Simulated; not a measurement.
# Cs3Mo2O8, r2SCAN: a self-consistent calculation at fixed positions

Program: an electronic-structure code (development build), plane waves with its own PAW datasets. The cell is a crystal's, with a point defect. It was generated, and needn't be a real material.

## Input

Lengths are in Å, energies in eV and positions fractional. Keys for the starting density, mixing and convergence are left out.

```yaml
crystal:
  lattice:
    - [6.699305, 0.088717, -0.180443]
    - [-3.272821, 6.007934, 0.047573]
    - [-0.233344, -0.063684, 8.815382]
  atoms:
    - { symbol: Cs, position: [0.002274, 0.999946, 0.997915] }
    - { symbol: Cs, position: [0.663243, 0.328436, 0.173817] }
    - { symbol: Cs, position: [0.33306, 0.667453, 0.82126] }
    - { symbol: Mo, position: [0.661813, 0.331492, 0.689398] }
    - { symbol: Mo, position: [0.332209, 0.664823, 0.31267] }
    - { symbol: O, position: [0.663092, 0.330603, 0.474792] }
    - { symbol: O, position: [0.337396, 0.670791, 0.521776] }
    - { symbol: O, position: [0.190117, 0.810268, 0.232631] }
    - { symbol: O, position: [0.18689, 0.368225, 0.237089] }
    - { symbol: O, position: [0.629518, 0.816425, 0.239328] }
    - { symbol: O, position: [0.811856, 0.185293, 0.766657] }
    - { symbol: O, position: [0.373766, 0.176651, 0.766657] }
    - { symbol: O, position: [0.81496, 0.629926, 0.765095] }
kpoints:
  mp_grid: { grid: [3, 3, 2], shift: [0.5, 0.5, 0.5] }
magnetization:
  spin_polarized: false
scf:
  occupations: { method: fermi_dirac }
  lower_state_search: "off"
hamiltonian:
  pseudopotentials: { kind: paw }
  xc: r2scan
basis:
  ecutwfc: 500
```

## Result

- Free energy: -31544.6061 eV per cell, -2426.5082 eV per atom (its zero depends on the PAW datasets)
- Energy extrapolated to zero smearing: -31544.4400 eV per cell
- Valence electrons: 103
- k-points at the start of the run: 9
- Spin: not polarised

Electrons near each atom are the smooth valence density's integral over a sphere (radii in Å: Cs 1.40, Mo 1.40, O 0.95). The spheres may overlap, only waves up to 11 Å⁻¹ are summed, and the values aren't ionic charges.

| Atom | Electrons |
|---|---|
| Cs 1 | 6.69 |
| Cs 2 | 6.68 |
| Cs 3 | 6.69 |
| Mo 4 | 13.36 |
| Mo 5 | 13.51 |
| O 6 | 5.57 |
| O 7 | 5.62 |
| O 8 | 5.67 |
| O 9 | 5.56 |
| O 10 | 5.55 |
| O 11 | 5.63 |
| O 12 | 5.59 |
| O 13 | 5.56 |

Long-wave Fourier components of the smooth valence density, as its integral over the cell times exp(-iG·r), in electrons:

| h k l | d, Å | Re | Im |
|---|---|---|---|
| 0 0 1 | 8.805 | -3.57 | 0.12 |
| 0 1 0 | 6.050 | -15.1 | -0.07 |
| 1 0 0 | 5.919 | -16.7 | -0.34 |
| 1 -1 0 | 5.793 | -16.0 | -0.20 |
| 1 0 -1 | 5.039 | 32.1 | 0.21 |
| 0 1 -1 | 5.018 | -5.95 | -0.84 |
| 0 1 1 | 4.956 | 31.2 | 0.09 |
| 1 -1 -1 | 4.930 | -7.22 | -0.46 |
| 1 0 1 | 4.795 | -6.14 | 0.02 |
| 1 -1 1 | 4.754 | 31.4 | -0.69 |
| 0 0 2 | 4.403 | -36.6 | 0.86 |
| 1 0 -2 | 3.627 | -3.93 | 0.00 |
| 0 1 -2 | 3.583 | 18.3 | 0.12 |
| 1 -1 -2 | 3.574 | 19.2 | -0.20 |

This state isn't known to be the ground state.
